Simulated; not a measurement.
# AsP, revPBE: a self-consistent calculation at fixed positions

Program: an electronic-structure code (development build), plane waves with its own PAW datasets. The cell is a known structure type with other elements put in, at an estimated volume. It was generated, and needn't be a real material.

## Input

Lengths are in Å, energies in eV and positions fractional. Keys for the starting density, mixing and convergence are left out.

```yaml
crystal:
  lattice:
    - [1.876748, 3.250617, 0.0]
    - [-1.876748, 3.250617, 0.0]
    - [0.0, -2.167078, 3.368243]
  atoms:
    - { symbol: As, position: [0.0, 0.0, 0.0] }
    - { symbol: P, position: [0.5, 0.5, 0.5] }
kpoints:
  mp_grid: { grid: [6, 6, 5], shift: [0.0, 0.0, 0.0] }
magnetization:
  spin_polarized: false
scf:
  occupations: { method: cold, width: 0.0564 }
  lower_state_search: "off"
hamiltonian:
  pseudopotentials: { kind: paw }
  xc: revpbe
basis:
  ecutwfc: 420
```

## Result

- Free energy: -5617.7093 eV per cell, -2808.8547 eV per atom (its zero depends on the PAW datasets)
- Energy extrapolated to zero smearing: -5617.7091 eV per cell
- Valence electrons: 20
- k-points at the start of the run: 55
- Spin: not polarised

Electrons near each atom are the smooth valence density's integral over a sphere (radii in Å: As 1.40, P 1.39). The spheres may overlap, only waves up to 11 Å⁻¹ are summed, and the values aren't ionic charges.

| Atom | Electrons |
|---|---|
| As 1 | 13.75 |
| P 2 | 4.20 |

Long-wave Fourier components of the smooth valence density, as its integral over the cell times exp(-iG·r), in electrons:

| h k l | d, Å | Re | Im |
|---|---|---|---|
| 0 0 1 | 3.368 | 8.51 | 0.00 |
| 1 1 -1 | 3.094 | 8.33 | 0.00 |
| 0 1 0 | 3.094 | 8.33 | 0.00 |
| 1 0 0 | 3.094 | 8.33 | 0.00 |
| 0 1 -1 | 2.734 | 10.7 | 0.00 |
| 1 0 -1 | 2.734 | 10.7 | 0.00 |
| 1 1 0 | 2.734 | 10.7 | 0.00 |
| 0 1 1 | 1.995 | 7.38 | 0.00 |
| 1 0 1 | 1.995 | 7.38 | 0.00 |
| 1 1 -2 | 1.995 | 7.39 | 0.00 |
| 1 2 -1 | 1.877 | 6.79 | 0.00 |
| 2 1 -1 | 1.877 | 6.79 | 0.00 |
| 1 -1 0 | 1.877 | 6.78 | 0.00 |
| 0 1 -2 | 1.716 | 6.08 | 0.00 |

This state isn't known to be the ground state.
